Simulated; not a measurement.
# Al4I2La4, RPBE with spin-orbit coupling: a self-consistent calculation at fixed positions

Program: an electronic-structure code (development build), plane waves with its own PAW datasets. The cell matches entry 1535086 of the Crystallography Open Database, at 0.991 times its volume per atom.

## Input

Lengths are in Å, energies in eV and positions fractional. Keys for the starting density, mixing and convergence are left out.

```yaml
crystal:
  lattice:
    - [4.358285, 0.0, 0.0]
    - [-2.179142, 3.774385, 0.0]
    - [0.0, 0.0, 17.550574]
  atoms:
    - { symbol: Al, position: [0.6667, 0.3333, 0.006] }
    - { symbol: Al, position: [0.3334, 0.6667, 0.506] }
    - { symbol: Al, position: [0.6667, 0.3333, 0.494] }
    - { symbol: Al, position: [0.3333, 0.6666, 0.994] }
    - { symbol: I, position: [0.3333, 0.6667, 0.25] }
    - { symbol: I, position: [0.6666, 0.3333, 0.75] }
    - { symbol: La, position: [0.0, 0.0, 0.11982] }
    - { symbol: La, position: [0.0, 0.0, 0.61982] }
    - { symbol: La, position: [0.0, 0.0, 0.38018] }
    - { symbol: La, position: [0.0, 0.0, 0.88018] }
kpoints:
  mp_grid: { grid: [5, 5, 1], shift: [0.0, 0.0, 0.0] }
magnetization:
  noncollinear: true
  spin_orbit: true
scf:
  occupations: { method: fermi_dirac, width: 0.1352 }
hamiltonian:
  pseudopotentials: { kind: paw_fr }
  xc: rpbe
basis:
  ecutwfc: 420
```

## Result

- Free energy: -42279.9776 eV per cell, -4227.9978 eV per atom (its zero depends on the PAW datasets)
- Energy extrapolated to zero smearing: -42279.8090 eV per cell
- Valence electrons: 90
- k-points at the start of the run: 13
- Spin: spinor wavefunctions, with every site's spin moment under 0.01 μB

Electrons near each atom are the smooth valence density's integral over a sphere (radii in Å: Al 1.40, I 1.40, La 1.40). The spheres may overlap, only waves up to 11 Å⁻¹ are summed, and the values aren't ionic charges.

| Atom | Electrons |
|---|---|
| Al 1 | 2.26 |
| Al 2 | 2.26 |
| Al 3 | 2.26 |
| Al 4 | 2.26 |
| I 5 | 15.15 |
| I 6 | 15.15 |
| La 7 | 8.22 |
| La 8 | 8.22 |
| La 9 | 8.22 |
| La 10 | 8.22 |

Long-wave Fourier components of the smooth valence density, as its integral over the cell times exp(-iG·r), in electrons:

| h k l | d, Å | Re | Im |
|---|---|---|---|
| 0 0 2 | 8.775 | -18.7 | 0.00 |
| 0 0 4 | 4.388 | 5.70 | 0.00 |
| 1 0 0 | 3.774 | 7.88 | 0.00 |
| 1 -1 0 | 3.774 | 7.88 | 0.00 |
| 0 1 0 | 3.774 | 7.89 | 0.00 |
| 1 0 1 | 3.690 | -20.3 | -0.01 |
| 1 0 -1 | 3.690 | 20.3 | 0.01 |
| 1 -1 1 | 3.690 | 20.3 | 0.01 |
| 1 -1 -1 | 3.690 | -20.3 | -0.01 |
| 0 1 1 | 3.690 | 20.3 | 0.00 |
| 0 1 -1 | 3.690 | -20.3 | 0.00 |
| 1 0 2 | 3.467 | 10.9 | 0.00 |
| 1 0 -2 | 3.467 | 10.9 | 0.00 |
| 1 -1 2 | 3.467 | 10.9 | 0.00 |

This state isn't known to be the ground state.
